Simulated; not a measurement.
# Si4Re4La2, PBE: a self-consistent calculation at fixed positions

Program: an electronic-structure code (development build), plane waves with its own PAW datasets. The cell is strained, with displaced atoms. It was generated, and needn't be a real material.

## Input

Lengths are in Å, energies in eV and positions fractional. Keys for the starting density, mixing and convergence are left out.

```yaml
crystal:
  lattice:
    - [-0.056096, 4.002706, -0.073257]
    - [4.165217, -0.057322, -0.021623]
    - [2.108259, 2.158592, -10.303116]
  atoms:
    - { symbol: Si, position: [0.614364, 0.350158, 0.27604] }
    - { symbol: Si, position: [0.439623, 0.661998, 0.711962] }
    - { symbol: Re, position: [0.948893, 0.706185, 0.576202] }
    - { symbol: Re, position: [0.024195, 0.295625, 0.42164] }
    - { symbol: Re, position: [0.463129, 0.212072, 0.575847] }
    - { symbol: Re, position: [0.559069, 0.788109, 0.424526] }
    - { symbol: La, position: [0.172097, 0.9298, 0.169072] }
    - { symbol: La, position: [0.8229, 0.066595, 0.836973] }
    - { symbol: Si, position: [0.733507, 0.485433, 0.06584] }
    - { symbol: Si, position: [0.289781, 0.528554, 0.930552] }
kpoints:
  mp_grid: { grid: [5, 5, 2], shift: [0.5, 0.0, 0.0] }
magnetization:
  spin_polarized: false
scf:
  occupations: { method: fermi_dirac }
  lower_state_search: "off"
hamiltonian:
  pseudopotentials: { kind: paw }
  xc: pbe
basis:
  ecutwfc: 420
```

## Result

- Free energy: -58519.0429 eV per cell, -5851.9043 eV per atom (its zero depends on the PAW datasets)
- Energy extrapolated to zero smearing: -58518.9765 eV per cell
- Valence electrons: 98
- k-points at the start of the run: 26
- Spin: not polarised

Electrons near each atom are the smooth valence density's integral over a sphere (radii in Å: Si 1.40, Re 1.40, La 1.40). The spheres may overlap, only waves up to 11 Å⁻¹ are summed, and the values aren't ionic charges.

| Atom | Electrons |
|---|---|
| Si 1 | 4.06 |
| Si 2 | 4.25 |
| Re 3 | 14.21 |
| Re 4 | 14.11 |
| Re 5 | 14.12 |
| Re 6 | 14.11 |
| La 7 | 8.38 |
| La 8 | 8.37 |
| Si 9 | 3.76 |
| Si 10 | 3.69 |

Long-wave Fourier components of the smooth valence density, as its integral over the cell times exp(-iG·r), in electrons:

| h k l | d, Å | Re | Im |
|---|---|---|---|
| 0 0 1 | 10.250 | -35.2 | -0.31 |
| 0 0 2 | 5.125 | 18.7 | 0.13 |
| 0 1 1 | 4.089 | 4.00 | 0.04 |
| 0 1 0 | 4.072 | 4.07 | 0.44 |
| 1 0 1 | 3.953 | -2.46 | -3.75 |
| 1 0 0 | 3.899 | 1.78 | 3.83 |
| 0 1 2 | 3.574 | -0.93 | 0.33 |
| 0 1 -1 | 3.538 | 2.06 | -0.23 |
| 1 0 2 | 3.508 | -7.35 | 2.45 |
| 0 0 3 | 3.417 | -12.1 | 0.77 |
| 1 0 -1 | 3.398 | 6.33 | -1.32 |
| 0 1 3 | 2.938 | -6.94 | 0.13 |
| 1 -1 0 | 2.926 | 0.83 | -0.17 |
| 1 0 3 | 2.917 | -2.13 | -0.91 |

This state isn't known to be the ground state.
